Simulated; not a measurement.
# Li2SnCu, PBE: a self-consistent calculation at fixed positions

Program: an electronic-structure code (development build), plane waves with its own PAW datasets. The cell matches entry 1525056 of the Crystallography Open Database, at 1.044 times its volume per atom.

## Input

Lengths are in Å, energies in eV and positions fractional. Keys for the starting density, mixing and convergence are left out.

```yaml
crystal:
  lattice:
    - [0.0, 3.186393, 3.186393]
    - [3.186393, 0.0, 3.186393]
    - [3.186393, 3.186393, 0.0]
  atoms:
    - { symbol: Li, position: [0.5, 0.5, 0.5] }
    - { symbol: Sn, position: [0.0, 0.0, 0.0] }
    - { symbol: Cu, position: [0.75, 0.75, 0.75] }
    - { symbol: Li, position: [0.25, 0.25, 0.25] }
kpoints:
  mp_grid: { grid: [5, 5, 5], shift: [0.0, 0.0, 0.0] }
magnetization:
  spin_polarized: false
scf:
  occupations: { method: fermi_dirac }
  lower_state_search: "off"
hamiltonian:
  pseudopotentials: { kind: paw }
  xc: pbe
basis:
  ecutwfc: 420
```

## Result

- Free energy: -13060.1270 eV per cell, -3265.0317 eV per atom (its zero depends on the PAW datasets)
- Energy extrapolated to zero smearing: -13060.1069 eV per cell
- Valence electrons: 39
- k-points at the start of the run: 10
- Spin: not polarised

Electrons near each atom are the smooth valence density's integral over a sphere (radii in Å: Li 1.40, Sn 1.40, Cu 1.40). The spheres may overlap, only waves up to 11 Å⁻¹ are summed, and the values aren't ionic charges.

| Atom | Electrons |
|---|---|
| Li 1 | 2.72 |
| Sn 2 | 12.33 |
| Cu 3 | 18.44 |
| Li 4 | 2.85 |

Long-wave Fourier components of the smooth valence density, as its integral over the cell times exp(-iG·r), in electrons:

| h k l | d, Å | Re | Im |
|---|---|---|---|
| 0 0 1 | 3.679 | 7.47 | 13.7 |
| 0 1 0 | 3.679 | 7.47 | 13.7 |
| 1 0 0 | 3.679 | 7.47 | 13.7 |
| 1 1 1 | 3.679 | 7.47 | -13.7 |
| 0 1 1 | 3.186 | -6.37 | 0.00 |
| 1 0 1 | 3.186 | -6.37 | 0.00 |
| 1 1 0 | 3.186 | -6.37 | 0.00 |
| 0 1 -1 | 2.253 | 21.5 | 0.00 |
| 1 0 -1 | 2.253 | 21.5 | 0.00 |
| 1 1 2 | 2.253 | 21.5 | 0.00 |
| 1 2 1 | 2.253 | 21.5 | 0.00 |
| 1 -1 0 | 2.253 | 21.5 | 0.00 |
| 2 1 1 | 2.253 | 21.5 | 0.00 |
| 0 1 2 | 1.921 | 3.45 | -9.52 |

This state isn't known to be the ground state.
